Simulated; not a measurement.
# Rb2Bi2Mn2, a composed functional: a self-consistent calculation at fixed positions

Program: an electronic-structure code (development build), plane waves with its own PAW datasets. The cell is a known structure type with other elements put in, at an estimated volume. It was generated, and needn't be a real material.

## Input

Lengths are in Å, energies in eV and positions fractional. Keys for the starting density, mixing and convergence are left out.

```yaml
crystal:
  lattice:
    - [4.858401, 0.0, 0.0]
    - [0.0, 4.858401, 0.0]
    - [0.0, 0.0, 8.523455]
  atoms:
    - { symbol: Rb, position: [0.0, 0.5, 0.656] }
    - { symbol: Rb, position: [0.5, 0.0, 0.344] }
    - { symbol: Bi, position: [0.0, 0.5, 0.196] }
    - { symbol: Bi, position: [0.5, 0.0, 0.804] }
    - { symbol: Mn, position: [0.0, 0.0, 0.0] }
    - { symbol: Mn, position: [0.5, 0.5, 0.0] }
kpoints:
  mp_grid: { grid: [4, 4, 2], shift: [0.0, 0.0, 0.0] }
magnetization:
  spin_polarized: false
scf:
  occupations: { method: fermi_dirac }
  lower_state_search: "off"
hamiltonian:
  pseudopotentials: { kind: paw }
  xc:
    exchange: { pbe: { weight: 1.0, kappa: 0.741, mu: 0.1247 } }
    correlation: lyp
basis:
  ecutwfc: 420
```

## Result

- Free energy: -38568.3308 eV per cell, -6428.0551 eV per atom (its zero depends on the PAW datasets)
- Energy extrapolated to zero smearing: -38568.1093 eV per cell
- Valence electrons: 78
- k-points at the start of the run: 12
- Spin: not polarised

Electrons near each atom are the smooth valence density's integral over a sphere (radii in Å: Rb 1.40, Bi 1.40, Mn 1.40). The spheres may overlap, only waves up to 11 Å⁻¹ are summed, and the values aren't ionic charges.

| Atom | Electrons |
|---|---|
| Rb 1 | 7.47 |
| Rb 2 | 7.47 |
| Bi 3 | 12.91 |
| Bi 4 | 12.91 |
| Mn 5 | 13.99 |
| Mn 6 | 13.99 |

Long-wave Fourier components of the smooth valence density, as its integral over the cell times exp(-iG·r), in electrons:

| h k l | d, Å | Re | Im |
|---|---|---|---|
| 0 0 1 | 8.524 | 28.9 | 0.00 |
| 0 0 2 | 4.262 | 3.31 | 0.00 |
| 0 1 1 | 4.221 | 0.00 | 10.4 |
| 0 1 -1 | 4.221 | 0.00 | -10.4 |
| 1 0 1 | 4.221 | 0.00 | -10.4 |
| 1 0 -1 | 4.221 | 0.00 | 10.4 |
| 1 1 0 | 3.435 | -5.47 | 0.00 |
| 1 -1 0 | 3.435 | -5.47 | 0.00 |
| 0 1 2 | 3.204 | 0.00 | 18.9 |
| 0 1 -2 | 3.204 | 0.00 | -18.9 |
| 1 0 2 | 3.204 | 0.00 | -18.9 |
| 1 0 -2 | 3.204 | 0.00 | 18.9 |
| 1 1 1 | 3.186 | 21.0 | 0.00 |
| 1 1 -1 | 3.186 | 21.0 | 0.00 |

This state isn't known to be the ground state.
